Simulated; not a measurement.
# Eu3SnSi, r2SCAN: a self-consistent calculation at fixed positions

Program: an electronic-structure code (development build), plane waves with its own PAW datasets. The cell is a known structure type with other elements put in, at an estimated volume. It was generated, and needn't be a real material.

## Input

Lengths are in Å, energies in eV and positions fractional. Keys for the starting density, mixing and convergence are left out.

```yaml
crystal:
  lattice:
    - [5.16332, 0.0, 0.0]
    - [0.0, 5.16332, 0.0]
    - [0.0, 0.0, 5.16332]
  atoms:
    - { symbol: Eu, position: [0.5, 0.0, 0.0] }
    - { symbol: Eu, position: [0.0, 0.5, 0.0] }
    - { symbol: Eu, position: [0.0, 0.0, 0.5] }
    - { symbol: Sn, position: [0.5, 0.5, 0.5] }
    - { symbol: Si, position: [0.0, 0.0, 0.0] }
kpoints:
  mp_grid: { grid: [4, 4, 4], shift: [0.0, 0.0, 0.0] }
magnetization:
  spin_polarized: false
scf:
  occupations: { method: fermi_dirac }
  lower_state_search: standard
hamiltonian:
  pseudopotentials: { kind: paw }
  xc: r2scan
basis:
  ecutwfc: 500
```

## Result

- Free energy: -32997.4886 eV per cell, -6599.4977 eV per atom (its zero depends on the PAW datasets)
- Energy extrapolated to zero smearing: -32997.3624 eV per cell
- Valence electrons: 69
- k-points at the start of the run: 36 (the crystal's symmetry wasn't imposed)
- Spin: not polarised

Electrons near each atom are the smooth valence density's integral over a sphere (radii in Å: Eu 1.40, Sn 1.40, Si 1.40). The spheres may overlap, only waves up to 11 Å⁻¹ are summed, and the values aren't ionic charges.

| Atom | Electrons |
|---|---|
| Eu 1 | 14.85 |
| Eu 2 | 14.85 |
| Eu 3 | 14.85 |
| Sn 4 | 12.19 |
| Si 5 | 4.09 |

Long-wave Fourier components of the smooth valence density, as its integral over the cell times exp(-iG·r), in electrons:

| h k l | d, Å | Re | Im |
|---|---|---|---|
| 0 0 1 | 5.163 | 4.92 | 0.00 |
| 0 1 0 | 5.163 | 4.91 | 0.00 |
| 1 0 0 | 5.163 | 4.91 | 0.00 |
| 0 1 1 | 3.651 | 0.36 | 0.00 |
| 0 1 -1 | 3.651 | 0.32 | 0.00 |
| 1 0 1 | 3.651 | 0.33 | 0.00 |
| 1 0 -1 | 3.651 | 0.35 | 0.00 |
| 1 1 0 | 3.651 | 0.35 | 0.00 |
| 1 -1 0 | 3.651 | 0.33 | 0.00 |
| 1 1 1 | 2.981 | -35.5 | 0.00 |
| 1 1 -1 | 2.981 | -35.5 | 0.00 |
| 1 -1 1 | 2.981 | -35.5 | 0.00 |
| 1 -1 -1 | 2.981 | -35.5 | 0.00 |
| 0 0 2 | 2.582 | 32.3 | 0.00 |

This state isn't known to be the ground state.
